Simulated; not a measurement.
# Na4Sb4O12, r2SCAN: a self-consistent calculation at fixed positions

Program: an electronic-structure code (development build), plane waves with its own PAW datasets. The cell is strained, with displaced atoms. It was generated, and needn't be a real material.

## Input

Lengths are in Å, energies in eV and positions fractional. Keys for the starting density, mixing and convergence are left out.

```yaml
crystal:
  lattice:
    - [7.898426, 4.564501, 0.004604]
    - [-2.637337, 4.572344, -0.000247]
    - [0.004694, -3.045802, 5.273074]
  atoms:
    - { symbol: Na, position: [0.323401, 0.951844, 0.923916] }
    - { symbol: Na, position: [0.81851, 0.455239, 0.917879] }
    - { symbol: Na, position: [0.183895, 0.547706, 0.09184] }
    - { symbol: Na, position: [0.679413, 0.04528, 0.095422] }
    - { symbol: Sb, position: [0.42087, 0.254099, 0.513486] }
    - { symbol: Sb, position: [0.918981, 0.7457, 0.508246] }
    - { symbol: Sb, position: [0.075003, 0.246564, 0.484927] }
    - { symbol: Sb, position: [0.582925, 0.741606, 0.477232] }
    - { symbol: O, position: [0.406228, 0.445914, 0.292672] }
    - { symbol: O, position: [0.912246, 0.958296, 0.302784] }
    - { symbol: O, position: [0.220194, 0.023355, 0.284031] }
    - { symbol: O, position: [0.727953, 0.515924, 0.293355] }
    - { symbol: O, position: [0.028258, 0.474634, 0.297502] }
    - { symbol: O, position: [0.517039, 0.960493, 0.281329] }
    - { symbol: O, position: [0.097818, 0.058372, 0.707903] }
    - { symbol: O, position: [0.594485, 0.546402, 0.709684] }
    - { symbol: O, position: [0.286194, 0.461968, 0.697422] }
    - { symbol: O, position: [0.784264, 0.968701, 0.709077] }
    - { symbol: O, position: [0.482048, 0.033514, 0.706387] }
    - { symbol: O, position: [0.97953, 0.536168, 0.715635] }
kpoints:
  mp_grid: { grid: [2, 4, 4], shift: [0.5, 0.0, 0.0] }
magnetization:
  spin_polarized: false
scf:
  occupations: { method: gaussian, width: 0.1331 }
  lower_state_search: "off"
hamiltonian:
  pseudopotentials: { kind: paw }
  xc: r2scan
basis:
  ecutwfc: 500
```

## Result

- Free energy: -38777.7444 eV per cell, -1938.8872 eV per atom (its zero depends on the PAW datasets)
- Energy extrapolated to zero smearing: -38777.7444 eV per cell
- Valence electrons: 168
- k-points at the start of the run: 16
- Spin: not polarised

Electrons near each atom are the smooth valence density's integral over a sphere (radii in Å: Na 1.40, Sb 1.40, O 0.95). The spheres may overlap, only waves up to 11 Å⁻¹ are summed, and the values aren't ionic charges.

| Atom | Electrons |
|---|---|
| Na 1 | 8.40 |
| Na 2 | 8.42 |
| Na 3 | 8.44 |
| Na 4 | 8.44 |
| Sb 5 | 14.18 |
| Sb 6 | 14.09 |
| Sb 7 | 14.13 |
| Sb 8 | 13.87 |
| O 9 | 5.82 |
| O 10 | 5.88 |
| O 11 | 5.78 |
| O 12 | 5.84 |
| O 13 | 5.84 |
| O 14 | 5.82 |
| O 15 | 5.79 |
| O 16 | 5.80 |
| O 17 | 5.84 |
| O 18 | 5.79 |
| O 19 | 5.81 |
| O 20 | 5.82 |

Long-wave Fourier components of the smooth valence density, as the integral over the cell of the density times exp(-iG·r), in electrons:

| h k l | d, Å | Re | Im |
|---|---|---|---|
| 1 0 0 | 8.768 | -0.02 | 0.13 |
| 0 0 1 | 5.274 | -38.0 | -2.35 |
| 1 0 -1 | 5.197 | -0.65 | -0.79 |
| 0 1 -1 | 4.721 | 0.31 | 1.29 |
| 0 1 0 | 4.720 | -0.98 | -0.46 |
| 1 1 -1 | 4.390 | 12.2 | -0.86 |
| 1 -1 0 | 4.387 | 9.64 | -0.77 |
| 2 0 0 | 4.384 | 13.4 | 0.93 |
| 1 0 1 | 4.052 | -1.55 | -0.46 |
| 1 1 0 | 3.958 | -30.8 | -0.45 |
| 1 -1 1 | 3.956 | -31.8 | 1.16 |
| 2 0 -1 | 3.950 | -31.2 | -0.63 |
| 2 1 -1 | 3.432 | -0.89 | 2.21 |
| 2 -1 0 | 3.429 | 0.48 | 0.14 |

This state isn't known to be the ground state.
